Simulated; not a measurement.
# Ga2Cl6, r2SCANh: a self-consistent calculation at fixed positions

Program: an electronic-structure code (development build), plane waves with its own PAW datasets. The cell is a known structure type with other elements put in, at an estimated volume. It was generated, and needn't be a real material.

## Input

Lengths are in Å, energies in eV and positions fractional. Keys for the starting density, mixing and convergence are left out.

```yaml
crystal:
  lattice:
    - [3.144003, 5.44557, 0.0]
    - [-3.144003, 5.44557, 0.0]
    - [0.0, -3.63038, 5.297109]
  atoms:
    - { symbol: Ga, position: [0.0, 0.0, 0.0] }
    - { symbol: Cl, position: [0.1752, 0.3241, 0.249] }
    - { symbol: Cl, position: [0.7497, 0.1752, 0.249] }
    - { symbol: Cl, position: [0.3241, 0.7497, 0.249] }
    - { symbol: Cl, position: [0.8248, 0.6759, 0.751] }
    - { symbol: Cl, position: [0.2503, 0.8248, 0.751] }
    - { symbol: Cl, position: [0.6759, 0.2503, 0.751] }
    - { symbol: Ga, position: [0.5, 0.5, 0.5] }
kpoints:
  mp_grid: { grid: [2, 2, 2], shift: [0, 0, 0] }
magnetization:
  spin_polarized: false
scf:
  occupations: { method: gaussian, width: 0.1056 }
hamiltonian:
  pseudopotentials: { kind: paw }
  xc: r2scanh
basis:
  ecutwfc: 500
```

## Result

The hybrid ran on the mesh above. Its free energy and density were then corrected to a 4×4×4 mesh, by adding the change that an r2SCAN run showed between the two meshes.

- Free energy: -14088.4657 eV per cell, -1761.0582 eV per atom (its zero depends on the PAW datasets)
- Valence electrons: 68
- k-points at the start of the run: 4
- Spin: not polarised

Electrons near each atom are the smooth valence density's integral over a sphere (radii in Å: Ga 1.40, Cl 1.28). The spheres may overlap, only waves up to 11 Å⁻¹ are summed, and the values aren't ionic charges.

| Atom | Electrons |
|---|---|
| Ga 1 | 12.29 |
| Cl 2 | 6.33 |
| Cl 3 | 6.33 |
| Cl 4 | 6.33 |
| Cl 5 | 6.33 |
| Cl 6 | 6.33 |
| Cl 7 | 6.33 |
| Ga 8 | 12.26 |

Long-wave Fourier components of the smooth valence density, as the integral over the cell of the density times exp(-iG·r), in electrons:

| h k l | d, Å | Re | Im |
|---|---|---|---|
| 0 0 1 | 5.297 | 0.21 | 0.00 |
| 0 1 0 | 5.152 | 0.02 | 0.00 |
| 1 0 0 | 5.152 | 0.02 | 0.00 |
| 1 1 -1 | 5.152 | 0.02 | 0.00 |
| 0 1 -1 | 4.492 | 29.0 | 0.00 |
| 1 0 -1 | 4.492 | 29.0 | 0.00 |
| 1 1 0 | 4.492 | 29.0 | 0.00 |
| 0 1 1 | 3.209 | 12.3 | 0.00 |
| 1 0 1 | 3.209 | 12.3 | 0.00 |
| 1 1 -2 | 3.209 | 12.3 | 0.00 |
| 1 -1 0 | 3.144 | 9.36 | 0.00 |
| 1 2 -1 | 3.144 | 9.36 | 0.00 |
| 2 1 -1 | 3.144 | 9.36 | 0.00 |
| 0 1 -2 | 2.745 | 0.05 | 0.00 |

This state isn't known to be the ground state.
